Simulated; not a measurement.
# Ir3VPd5ZnSe, r2SCAN +U: a self-consistent calculation at fixed positions

Program: an electronic-structure code (development build), plane waves with its own PAW datasets. The cell is a stack of two films. It was generated, and needn't be a real material.

## Input

Lengths are in Å, energies in eV and positions fractional. Keys for the starting density, mixing and convergence are left out.

```yaml
crystal:
  lattice:
    - [3.837231, 0.022777, 0.082503]
    - [-0.022777, -3.985851, 0.001678]
    - [0.247048, -0.005024, 11.554389]
  atoms:
    - { symbol: Ir, position: [0.795613, 0.190364, 0.077912], spin: 1.0 }
    - { symbol: Ir, position: [0.300147, 0.682174, 0.080249], spin: 1.0 }
    - { symbol: Ir, position: [0.80528, 0.688085, 0.236796], spin: 1.0 }
    - { symbol: V, position: [0.30465, 0.184795, 0.239156], spin: 2.0 }
    - { symbol: Pd, position: [0.042852, 0.144358, 0.441603], spin: 1.0 }
    - { symbol: Pd, position: [0.553219, 0.646687, 0.436878], spin: 1.0 }
    - { symbol: Pd, position: [0.048202, 0.147388, 0.775072], spin: 1.0 }
    - { symbol: Pd, position: [0.550296, 0.653385, 0.77405], spin: 1.0 }
    - { symbol: Pd, position: [0.043993, 0.633154, 0.604893], spin: 1.0 }
    - { symbol: Zn, position: [0.553539, 0.143597, 0.603613] }
    - { symbol: Se, position: [0.039255, 0.629582, 0.918476] }
kpoints:
  mp_grid: { grid: [5, 5, 2], shift: [0.5, 0.5, 0.5] }
magnetization:
  spin_polarized: true
scf:
  occupations: { method: gaussian, width: 0.0263 }
hamiltonian:
  pseudopotentials: { kind: paw }
  xc: r2scan
  hubbard:
    projectors: all-electron-ortho-atomic
    sites:
      - { species: Ir, l: d, u_eff: 1.37 }
      - { species: V, l: d, u_eff: 4.8 }
basis:
  ecutwfc: 500
```

## Result

- Free energy: -82489.6512 eV per cell, -7499.0592 eV per atom (its zero depends on the PAW datasets)
- Energy extrapolated to zero smearing: -82489.6504 eV per cell
- Valence electrons: 182
- k-points at the start of the run: 25
- Spin: collinear
- Total spin moment of the cell: about 1.9 μB

Electrons near each atom are the smooth valence density's integral over a sphere (radii in Å: Ir 1.40, V 1.40, Pd 1.40, Zn 1.40, Se 1.40). The spheres may overlap, only waves up to 11 Å⁻¹ are summed, and the values aren't ionic charges. The spin moments are the program's own, from other spheres that don't overlap.

| Atom | Electrons | Spin moment, μB |
|---|---|---|
| Ir 1 | 16.04 | -0.23 |
| Ir 2 | 16.39 | -0.10 |
| Ir 3 | 16.12 | -0.19 |
| V 4 | 12.13 | 2.27 |
| Pd 5 | 17.39 | -0.05 |
| Pd 6 | 17.40 | -0.02 |
| Pd 7 | 17.38 | -0.01 |
| Pd 8 | 17.42 | -0.01 |
| Pd 9 | 17.39 | -0.02 |
| Zn 10 | 11.33 | 0.01 |
| Se 11 | 15.55 | -0.01 |

Long-wave Fourier components of the smooth valence density, as its integral over the cell times exp(-iG·r), in electrons:

| h k l | d, Å | Re | Im |
|---|---|---|---|
| 0 0 1 | 11.546 | -5.60 | 2.42 |
| 0 0 2 | 5.773 | -2.79 | -10.4 |
| 0 1 0 | 3.986 | -12.7 | 14.5 |
| 0 0 3 | 3.849 | -17.2 | -18.8 |
| 1 0 0 | 3.834 | 17.0 | -0.20 |
| 0 1 1 | 3.769 | -9.12 | 1.14 |
| 0 1 -1 | 3.766 | -1.81 | 10.1 |
| 1 0 1 | 3.687 | 10.7 | 5.49 |
| 1 0 -1 | 3.593 | 2.40 | -10.2 |
| 0 1 2 | 3.282 | -8.99 | -1.27 |
| 0 1 -2 | 3.278 | 0.55 | 5.10 |
| 1 0 2 | 3.259 | 8.05 | 2.92 |
| 1 0 -2 | 3.133 | 4.65 | -8.38 |
| 0 0 4 | 2.887 | 6.54 | -2.92 |

This state isn't known to be the ground state.
